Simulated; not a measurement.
# P2Ir2BaAg2Bi2, r2SCAN: a self-consistent calculation at fixed positions

Program: an electronic-structure code (development build), plane waves with its own PAW datasets. The cell is a stack of two films. It was generated, and needn't be a real material.

## Input

Lengths are in Å, energies in eV and positions fractional. Keys for the starting density, mixing and convergence are left out.

```yaml
crystal:
  lattice:
    - [4.024163, 0.016546, 0.015773]
    - [0.016546, 3.912148, 0.006607]
    - [0.057934, 0.024269, 14.207279]
  atoms:
    - { symbol: P, position: [0.689029, 0.851379, 0.41595] }
    - { symbol: P, position: [0.679665, 0.890095, 0.141296] }
    - { symbol: Ir, position: [0.198386, 0.880573, 0.042756] }
    - { symbol: Ir, position: [0.692051, 0.426301, 0.050505] }
    - { symbol: Ba, position: [0.222508, 0.418161, 0.285898] }
    - { symbol: Ag, position: [0.861197, 0.177998, 0.670383] }
    - { symbol: Ag, position: [0.876909, 0.173353, 0.921879] }
    - { symbol: Bi, position: [0.364451, 0.654006, 0.538185] }
    - { symbol: Bi, position: [0.353263, 0.658876, 0.782149] }
kpoints:
  mp_grid: { grid: [5, 5, 2], shift: [0.5, 0.5, 0.5] }
magnetization:
  spin_polarized: false
scf:
  occupations: { method: fermi_dirac }
  lower_state_search: "off"
hamiltonian:
  pseudopotentials: { kind: paw }
  xc: r2scan
basis:
  ecutwfc: 500
```

## Result

- Free energy: -71407.6308 eV per cell, -7934.1812 eV per atom (its zero depends on the PAW datasets)
- Energy extrapolated to zero smearing: -71407.5304 eV per cell
- Valence electrons: 122
- k-points at the start of the run: 25
- Spin: not polarised

Electrons near each atom are the smooth valence density's integral over a sphere (radii in Å: P 1.39, Ir 1.40, Ba 1.40, Ag 1.40, Bi 1.40). The spheres may overlap, only waves up to 11 Å⁻¹ are summed, and the values aren't ionic charges.

| Atom | Electrons |
|---|---|
| P 1 | 4.58 |
| P 2 | 5.02 |
| Ir 3 | 16.04 |
| Ir 4 | 16.38 |
| Ba 5 | 7.36 |
| Ag 6 | 17.90 |
| Ag 7 | 18.46 |
| Bi 8 | 12.89 |
| Bi 9 | 12.68 |

Long-wave Fourier components of the smooth valence density, as its integral over the cell times exp(-iG·r), in electrons:

| h k l | d, Å | Re | Im |
|---|---|---|---|
| 0 0 1 | 14.207 | 24.8 | 17.9 |
| 0 0 2 | 7.103 | 19.6 | -15.0 |
| 0 0 3 | 4.736 | 20.8 | -8.24 |
| 1 0 0 | 4.024 | 5.57 | 6.08 |
| 0 1 0 | 3.912 | -0.46 | -5.36 |
| 1 0 1 | 3.880 | 3.24 | 16.1 |
| 1 0 -1 | 3.864 | 15.7 | 2.48 |
| 0 1 1 | 3.775 | 14.4 | -3.69 |
| 0 1 -1 | 3.768 | -2.02 | -13.7 |
| 0 0 4 | 3.552 | 8.45 | -9.82 |
| 1 0 2 | 3.513 | 2.70 | 6.31 |
| 1 0 -2 | 3.489 | -3.77 | 1.60 |
| 0 1 2 | 3.432 | 4.52 | 4.84 |
| 0 1 -2 | 3.422 | 1.07 | 4.14 |

This state isn't known to be the ground state.
